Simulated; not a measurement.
# Ti4Br2B4, r2SCAN with spin-orbit coupling: a self-consistent calculation at fixed positions

Program: an electronic-structure code (development build), plane waves with its own PAW datasets. The cell is a known structure type with other elements put in, at an estimated volume. It was generated, and needn't be a real material.

## Input

Lengths are in Å, energies in eV and positions fractional. Keys for the starting density, mixing and convergence are left out.

```yaml
crystal:
  lattice:
    - [6.398777, 0.0, 0.0]
    - [0.0, 6.398777, 0.0]
    - [0.0, 0.0, 3.459766]
  atoms:
    - { symbol: Ti, position: [0.18, 0.68, 0.5] }
    - { symbol: Ti, position: [0.32, 0.18, 0.5] }
    - { symbol: Ti, position: [0.82, 0.32, 0.5] }
    - { symbol: Ti, position: [0.68, 0.82, 0.5] }
    - { symbol: Br, position: [0.0, 0.0, 0.0] }
    - { symbol: Br, position: [0.5, 0.5, 0.0] }
    - { symbol: B, position: [0.389, 0.889, 0.0] }
    - { symbol: B, position: [0.111, 0.389, 0.0] }
    - { symbol: B, position: [0.611, 0.111, 0.0] }
    - { symbol: B, position: [0.889, 0.611, 0.0] }
kpoints:
  mp_grid: { grid: [3, 3, 5], shift: [0.5, 0.5, 0.0] }
magnetization:
  noncollinear: true
  spin_orbit: true
scf:
  occupations: { method: fermi_dirac }
hamiltonian:
  pseudopotentials: { kind: paw_fr }
  xc: r2scan
basis:
  ecutwfc: 500
```

## Result

- Free energy: -16216.4107 eV per cell, -1621.6411 eV per atom (its zero depends on the PAW datasets)
- Energy extrapolated to zero smearing: -16216.2767 eV per cell
- Valence electrons: 74
- k-points at the start of the run: 9
- Spin: spinor wavefunctions, with every site's spin moment under 0.01 μB

Electrons near each atom are the smooth valence density's integral over a sphere (radii in Å: Ti 1.40, Br 1.40, B 1.15). The spheres may overlap, only waves up to 11 Å⁻¹ are summed, and the values aren't ionic charges.

| Atom | Electrons |
|---|---|
| Ti 1 | 10.73 |
| Ti 2 | 10.73 |
| Ti 3 | 10.73 |
| Ti 4 | 10.73 |
| Br 5 | 6.23 |
| Br 6 | 6.23 |
| B 7 | 2.62 |
| B 8 | 2.62 |
| B 9 | 2.62 |
| B 10 | 2.62 |

Long-wave Fourier components of the smooth valence density, as its integral over the cell times exp(-iG·r), in electrons:

| h k l | d, Å | Re | Im |
|---|---|---|---|
| 1 1 0 | 4.525 | -2.76 | 0.00 |
| 1 -1 0 | 4.525 | -2.76 | 0.00 |
| 0 0 1 | 3.460 | -18.5 | 0.00 |
| 0 2 0 | 3.199 | -12.3 | 0.00 |
| 2 0 0 | 3.199 | -12.3 | 0.00 |
| 1 2 0 | 2.862 | -16.1 | 0.00 |
| 1 -2 0 | 2.862 | 16.1 | 0.00 |
| 2 1 0 | 2.862 | 16.1 | 0.00 |
| 2 -1 0 | 2.862 | -16.1 | 0.00 |
| 1 1 1 | 2.748 | 6.97 | 0.00 |
| 1 1 -1 | 2.748 | 6.97 | 0.00 |
| 1 -1 1 | 2.748 | 6.97 | 0.00 |
| 1 -1 -1 | 2.748 | 6.97 | 0.00 |
| 0 2 1 | 2.349 | 18.3 | 0.00 |

A later search on this cell and these settings reached a state 4.0 meV per atom lower, so the state above isn't the ground state.
